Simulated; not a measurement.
# SmO3, PBE: a self-consistent calculation at fixed positions

Program: an electronic-structure code (development build), plane waves with its own PAW datasets. The system is an isolated atom, molecule or cluster in a periodic box.

## Input

Lengths are in Å, energies in eV and positions fractional. Keys for the starting density, mixing and convergence are left out.

```yaml
crystal:
  lattice:
    - [16.893311, 0.0, 0.0]
    - [0.0, 16.893311, 0.0]
    - [0.0, 0.0, 16.893311]
  atoms:
    - { symbol: Sm, position: [0.5, 0.5, 0.5] }
    - { symbol: O, position: [0.647373771, 0.5, 0.5] }
    - { symbol: O, position: [0.426313115, 0.627629429, 0.5] }
    - { symbol: O, position: [0.426313115, 0.372370571, 0.5] }
kpoints:
  mp_grid: { grid: [1, 1, 1], shift: [0.0, 0.0, 0.0] }
magnetization:
  spin_polarized: false
scf:
  occupations: { method: gaussian, width: 0.1326 }
  lower_state_search: "off"
hamiltonian:
  pseudopotentials: { kind: paw }
  xc: pbe
basis:
  ecutwfc: 420
```

## Result

- Free energy: -9932.8763 eV per cell, -2483.2191 eV per atom (its zero depends on the PAW datasets)
- Energy extrapolated to zero smearing: -9932.7448 eV per cell
- Valence electrons: 34
- k-points at the start of the run: 1
- Spin: not polarised

Electrons near each atom are the smooth valence density's integral over a sphere (radii in Å: Sm 1.40, O 0.95). The spheres may overlap, only waves up to 11 Å⁻¹ are summed, and the values aren't ionic charges.

| Atom | Electrons |
|---|---|
| Sm 1 | 13.47 |
| O 2 | 5.25 |
| O 3 | 5.25 |
| O 4 | 5.25 |

Long-wave Fourier components of the smooth valence density, as its integral over the cell times exp(-iG·r), in electrons:

| h k l | d, Å | Re | Im |
|---|---|---|---|
| 0 0 1 | 16.893 | -33.5 | 0.00 |
| 0 1 0 | 16.893 | -29.6 | 0.00 |
| 1 0 0 | 16.893 | -29.6 | -0.59 |
| 0 1 1 | 11.945 | 29.1 | 0.00 |
| 0 1 -1 | 11.945 | 29.1 | 0.00 |
| 1 0 1 | 11.945 | 29.1 | 0.59 |
| 1 0 -1 | 11.945 | 29.1 | 0.59 |
| 1 1 0 | 11.945 | 25.7 | -1.11 |
| 1 -1 0 | 11.945 | 25.7 | -1.11 |
| 1 1 1 | 9.753 | -25.3 | 1.10 |
| 1 1 -1 | 9.753 | -25.3 | 1.10 |
| 1 -1 1 | 9.753 | -25.3 | 1.10 |
| 1 -1 -1 | 9.753 | -25.3 | 1.10 |
| 0 0 2 | 8.447 | 32.0 | 0.00 |

This state isn't known to be the ground state.
